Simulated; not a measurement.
# YTe, r2SCAN: a self-consistent calculation at fixed positions

Program: an electronic-structure code (development build), plane waves with its own PAW datasets. The cell is a known structure type with other elements put in, at an estimated volume. It was generated, and needn't be a real material.

## Input

Lengths are in Å, energies in eV and positions fractional. Keys for the starting density, mixing and convergence are left out.

```yaml
crystal:
  lattice:
    - [0.0, 3.102817, 3.102817]
    - [3.102817, 0.0, 3.102817]
    - [3.102817, 3.102817, 0.0]
  atoms:
    - { symbol: "Y", position: [0.0, 0.0, 0.0] }
    - { symbol: Te, position: [0.5, 0.5, 0.5] }
kpoints:
  mp_grid: { grid: [5, 5, 5], shift: [0.0, 0.0, 0.0] }
magnetization:
  spin_polarized: false
scf:
  occupations: { method: fermi_dirac }
  lower_state_search: "off"
hamiltonian:
  pseudopotentials: { kind: paw }
  xc: r2scan
basis:
  ecutwfc: 500
```

## Result

- Free energy: -10857.6377 eV per cell, -5428.8188 eV per atom (its zero depends on the PAW datasets)
- Energy extrapolated to zero smearing: -10857.6158 eV per cell
- Valence electrons: 27
- k-points at the start of the run: 10
- Spin: not polarised

Electrons near each atom are the smooth valence density's integral over a sphere (radii in Å: Y 1.40, Te 1.40). The spheres may overlap, only waves up to 11 Å⁻¹ are summed, and the values aren't ionic charges.

| Atom | Electrons |
|---|---|
| Y 1 | 8.82 |
| Te 2 | 14.30 |

Long-wave Fourier components of the smooth valence density, as its integral over the cell times exp(-iG·r), in electrons:

| h k l | d, Å | Re | Im |
|---|---|---|---|
| 0 1 0 | 3.583 | -4.61 | 0.00 |
| 1 0 0 | 3.583 | -4.61 | 0.00 |
| 1 1 1 | 3.583 | -4.61 | 0.00 |
| 0 0 1 | 3.583 | -4.61 | 0.00 |
| 0 1 1 | 3.103 | 15.1 | 0.00 |
| 1 0 1 | 3.103 | 15.1 | 0.00 |
| 1 1 0 | 3.103 | 15.1 | 0.00 |
| 1 1 2 | 2.194 | 10.1 | 0.00 |
| 1 2 1 | 2.194 | 10.1 | 0.00 |
| 1 -1 0 | 2.194 | 10.1 | 0.00 |
| 2 1 1 | 2.194 | 10.1 | 0.00 |
| 0 1 -1 | 2.194 | 10.1 | 0.00 |
| 1 0 -1 | 2.194 | 10.1 | 0.00 |
| 0 1 2 | 1.871 | -2.90 | 0.00 |

This state isn't known to be the ground state.
